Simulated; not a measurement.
# F6MgPd, PBE: a self-consistent calculation at fixed positions

Program: an electronic-structure code (development build), plane waves with its own PAW datasets. The cell is strained, with displaced atoms. It was generated, and needn't be a real material.

## Input

Lengths are in Å, energies in eV and positions fractional. Keys for the starting density, mixing and convergence are left out.

```yaml
crystal:
  lattice:
    - [2.489092, 4.337628, -0.010762]
    - [-2.52269, 4.357025, -0.005879]
    - [0.006793, -2.906886, 4.537153]
  atoms:
    - { symbol: F, position: [0.221654, 0.648761, 0.774032] }
    - { symbol: F, position: [0.896979, 0.27434, 0.786437] }
    - { symbol: F, position: [0.623543, 0.925054, 0.790847] }
    - { symbol: F, position: [0.749087, 0.397165, 0.213717] }
    - { symbol: F, position: [0.101702, 0.756094, 0.235306] }
    - { symbol: F, position: [0.357515, 0.077519, 0.221505] }
    - { symbol: Mg, position: [0.487492, 0.492593, 0.49673] }
    - { symbol: Pd, position: [0.99179, 0.98657, 0.973661] }
kpoints:
  mp_grid: { grid: [5, 4, 4], shift: [0.5, 0.0, 0.0] }
magnetization:
  spin_polarized: false
scf:
  occupations: { method: fermi_dirac }
  lower_state_search: "off"
hamiltonian:
  pseudopotentials: { kind: paw }
  xc: pbe
basis:
  ecutwfc: 420
```

## Result

- Free energy: -13745.1234 eV per cell, -1718.1404 eV per atom (its zero depends on the PAW datasets)
- Energy extrapolated to zero smearing: -13745.1234 eV per cell
- Valence electrons: 70
- k-points at the start of the run: 42
- Spin: not polarised

Electrons near each atom are the smooth valence density's integral over a sphere (radii in Å: F 0.96, Mg 1.40, Pd 1.40). The spheres may overlap, only waves up to 11 Å⁻¹ are summed, and the values aren't ionic charges.

| Atom | Electrons |
|---|---|
| F 1 | 6.89 |
| F 2 | 6.72 |
| F 3 | 6.82 |
| F 4 | 6.69 |
| F 5 | 6.71 |
| F 6 | 6.78 |
| Mg 7 | 9.14 |
| Pd 8 | 19.21 |

Long-wave Fourier components of the smooth valence density, as its integral over the cell times exp(-iG·r), in electrons:

| h k l | d, Å | Re | Im |
|---|---|---|---|
| 0 0 1 | 4.532 | 13.1 | 1.90 |
| 0 1 0 | 4.149 | 7.42 | 1.99 |
| 1 1 -1 | 4.145 | 9.21 | -1.80 |
| 1 0 0 | 4.119 | 8.46 | -0.24 |
| 0 1 -1 | 3.668 | 22.7 | -1.54 |
| 1 0 -1 | 3.656 | 24.2 | -0.32 |
| 1 1 0 | 3.656 | 23.2 | 1.06 |
| 1 1 -2 | 2.683 | 15.6 | -0.10 |
| 0 1 1 | 2.679 | 15.4 | 2.40 |
| 1 0 1 | 2.668 | 13.1 | 4.33 |
| 1 2 -1 | 2.517 | 4.31 | 2.59 |
| 1 -1 0 | 2.506 | 0.24 | -2.64 |
| 2 1 -1 | 2.501 | 2.34 | 0.20 |
| 0 1 -2 | 2.307 | 2.56 | -4.53 |

This state isn't known to be the ground state.
